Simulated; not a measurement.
# SnPd2, PBE: a self-consistent calculation at fixed positions

Program: an electronic-structure code (development build), plane waves with its own PAW datasets. The cell is a crystal's, with a point defect. It was generated, and needn't be a real material.

## Input

Lengths are in Å, energies in eV and positions fractional. Keys for the starting density, mixing and convergence are left out.

```yaml
crystal:
  lattice:
    - [0.007831, 3.443767, 3.422341]
    - [3.500305, 0.01171, 3.418463]
    - [3.435209, 3.374793, 0.076805]
  atoms:
    - { symbol: Sn, position: [0.505377, 0.514856, 0.521856] }
    - { symbol: Pd, position: [0.225263, 0.267908, 0.232706] }
    - { symbol: Pd, position: [0.736386, 0.732732, 0.737506] }
kpoints:
  mp_grid: { grid: [5, 5, 5], shift: [0.5, 0.5, 0.5] }
magnetization:
  spin_polarized: false
scf:
  occupations: { method: fermi_dirac }
  lower_state_search: "off"
hamiltonian:
  pseudopotentials: { kind: paw }
  xc: pbe
basis:
  ecutwfc: 420
```

## Result

- Free energy: -19969.6536 eV per cell, -6656.5512 eV per atom (its zero depends on the PAW datasets)
- Energy extrapolated to zero smearing: -19969.6198 eV per cell
- Valence electrons: 50
- k-points at the start of the run: 63
- Spin: not polarised

Electrons near each atom are the smooth valence density's integral over a sphere (radii in Å: Sn 1.40, Pd 1.40). The spheres may overlap, only waves up to 11 Å⁻¹ are summed, and the values aren't ionic charges.

| Atom | Electrons |
|---|---|
| Sn 1 | 12.11 |
| Pd 2 | 17.00 |
| Pd 3 | 17.01 |

Long-wave Fourier components of the smooth valence density, as its integral over the cell times exp(-iG·r), in electrons:

| h k l | d, Å | Re | Im |
|---|---|---|---|
| 1 1 1 | 3.982 | -7.87 | 2.94 |
| 1 0 0 | 3.969 | -8.89 | 0.45 |
| 0 1 0 | 3.962 | -12.9 | 0.92 |
| 0 0 1 | 3.863 | -9.17 | 1.37 |
| 0 1 1 | 3.463 | -16.7 | -4.46 |
| 1 0 1 | 3.402 | -16.0 | -6.97 |
| 1 1 0 | 3.381 | -16.2 | -4.15 |
| 1 -1 0 | 2.448 | 25.6 | 2.73 |
| 1 2 1 | 2.446 | 24.8 | 1.64 |
| 2 1 1 | 2.428 | 24.3 | 4.31 |
| 1 1 2 | 2.406 | 24.0 | 3.15 |
| 1 0 -1 | 2.393 | 25.2 | 1.17 |
| 0 1 -1 | 2.370 | 24.8 | -1.49 |
| 0 2 1 | 2.098 | -1.98 | 2.09 |

This state isn't known to be the ground state.
